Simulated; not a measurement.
# ZnSbRe, PBE: a self-consistent calculation at fixed positions

Program: an electronic-structure code (development build), plane waves with its own PAW datasets. The cell is a known structure type with other elements put in, then strained and with its atoms displaced. It was generated, and needn't be a real material.

## Input

Lengths are in Å, energies in eV and positions fractional. Keys for the starting density, mixing and convergence are left out.

```yaml
crystal:
  lattice:
    - [0.018899, 3.116655, 2.871381]
    - [2.708932, -0.014912, 2.905192]
    - [2.730992, 3.172526, -0.036972]
  atoms:
    - { symbol: Zn, position: [0.559897, 0.459824, 0.485556] }
    - { symbol: Sb, position: [0.026412, 0.946357, 0.077494] }
    - { symbol: Re, position: [0.255484, 0.24053, 0.287282] }
kpoints:
  mp_grid: { grid: [5, 5, 5], shift: [0.0, 0.5, 0.0] }
magnetization:
  spin_polarized: false
scf:
  occupations: { method: fermi_dirac }
  lower_state_search: "off"
hamiltonian:
  pseudopotentials: { kind: paw }
  xc: pbe
basis:
  ecutwfc: 420
```

## Result

- Free energy: -20668.0654 eV per cell, -6889.3551 eV per atom (its zero depends on the PAW datasets)
- Energy extrapolated to zero smearing: -20668.0402 eV per cell
- Valence electrons: 42
- k-points at the start of the run: 63
- Spin: not polarised

Electrons near each atom are the smooth valence density's integral over a sphere (radii in Å: Zn 1.40, Sb 1.40, Re 1.40). The spheres may overlap, only waves up to 11 Å⁻¹ are summed, and the values aren't ionic charges.

| Atom | Electrons |
|---|---|
| Zn 1 | 11.92 |
| Sb 2 | 13.74 |
| Re 3 | 14.32 |

Long-wave Fourier components of the smooth valence density, as its integral over the cell times exp(-iG·r), in electrons:

| h k l | d, Å | Re | Im |
|---|---|---|---|
| 0 0 1 | 3.397 | -2.49 | -14.5 |
| 0 1 0 | 3.363 | 1.01 | -8.36 |
| 1 1 1 | 3.346 | 2.18 | 6.35 |
| 1 0 0 | 3.318 | 0.93 | -7.51 |
| 1 0 1 | 3.151 | 7.13 | -5.75 |
| 1 1 0 | 2.906 | 8.64 | 0.25 |
| 0 1 1 | 2.710 | 8.19 | 2.79 |
| 0 1 -1 | 2.162 | 16.1 | 7.33 |
| 2 1 1 | 2.112 | 16.4 | -6.74 |
| 1 1 2 | 2.069 | 15.1 | -6.10 |
| 1 -1 0 | 2.041 | 15.1 | -7.13 |
| 1 0 -1 | 1.983 | 15.6 | -0.12 |
| 1 2 1 | 1.981 | 16.2 | 0.84 |
| 1 0 2 | 1.877 | -1.80 | -0.26 |

This state isn't known to be the ground state.
